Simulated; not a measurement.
# MnKCs2F6, r2SCAN +U: a self-consistent calculation at fixed positions

Program: an electronic-structure code (development build), plane waves with its own PAW datasets. The cell is disordered. It was generated, and needn't be a real material.

## Input

Lengths are in Å, energies in eV and positions fractional. Keys for the starting density, mixing and convergence are left out.

```yaml
crystal:
  lattice:
    - [4.526744, -0.624913, -0.140799]
    - [-1.048873, 6.068289, 0.169506]
    - [0.961727, 0.722734, 7.147047]
  atoms:
    - { symbol: Mn, position: [0.064779, 0.088148, 0.180045] }
    - { symbol: K, position: [0.715529, 0.754009, 0.929579] }
    - { symbol: Cs, position: [0.416279, 0.160891, 0.673083] }
    - { symbol: Cs, position: [0.142963, 0.630438, 0.410115] }
    - { symbol: F, position: [0.138987, 0.439654, 0.84712] }
    - { symbol: F, position: [0.468064, 0.332755, 0.031051] }
    - { symbol: F, position: [0.845961, 0.398427, 0.141481] }
    - { symbol: F, position: [0.746032, 0.887521, 0.409613] }
    - { symbol: F, position: [0.936672, 0.137024, 0.463161] }
    - { symbol: F, position: [0.789022, 0.293601, 0.946149] }
kpoints:
  mp_grid: { grid: [4, 3, 3], shift: [0.0, 0.5, 0.5] }
magnetization:
  spin_polarized: false
scf:
  occupations: { method: gaussian, width: 0.0249 }
  lower_state_search: "off"
hamiltonian:
  pseudopotentials: { kind: paw }
  xc: r2scan
  hubbard:
    projectors: all-electron-ortho-atomic
    sites: [{ species: Mn, l: d, u_eff: 4.42 }]
basis:
  ecutwfc: 500
```

## Result

- Free energy: -21663.0594 eV per cell, -2166.3059 eV per atom (its zero depends on the PAW datasets)
- Energy extrapolated to zero smearing: -21663.0570 eV per cell
- Valence electrons: 84
- k-points at the start of the run: 19
- Spin: not polarised

Electrons near each atom are the smooth valence density's integral over a sphere (radii in Å: Mn 1.40, K 1.40, Cs 1.40, F 0.96). The spheres may overlap, only waves up to 11 Å⁻¹ are summed, and the values aren't ionic charges.

| Atom | Electrons |
|---|---|
| Mn 1 | 14.06 |
| K 2 | 7.84 |
| Cs 3 | 6.73 |
| Cs 4 | 6.72 |
| F 5 | 6.68 |
| F 6 | 6.72 |
| F 7 | 6.77 |
| F 8 | 6.79 |
| F 9 | 6.80 |
| F 10 | 6.72 |

Eigenvalues of the Hubbard occupation matrices (for one spin):

- Mn 1 3d: 0.03 0.04 0.90 0.95 0.98

Long-wave Fourier components of the smooth valence density, as its integral over the cell times exp(-iG·r), in electrons:

| h k l | d, Å | Re | Im |
|---|---|---|---|
| 0 0 1 | 7.152 | 12.2 | -10.8 |
| 0 1 0 | 5.814 | 3.22 | -19.8 |
| 0 1 1 | 4.846 | -14.6 | -21.1 |
| 1 0 0 | 4.321 | 17.4 | 8.81 |
| 0 1 -1 | 4.238 | -11.2 | -1.99 |
| 1 -1 0 | 4.153 | 9.06 | 8.78 |
| 1 0 1 | 3.922 | 0.34 | -9.75 |
| 1 -1 1 | 3.628 | 3.81 | -16.5 |
| 0 0 2 | 3.576 | 10.3 | 5.21 |
| 1 -1 -1 | 3.556 | 0.77 | -0.33 |
| 1 0 -1 | 3.509 | -5.38 | 17.4 |
| 0 1 2 | 3.250 | -18.2 | -5.13 |
| 1 1 0 | 3.039 | 1.48 | -3.69 |
| 1 1 1 | 2.973 | -9.26 | -19.6 |

This state isn't known to be the ground state.
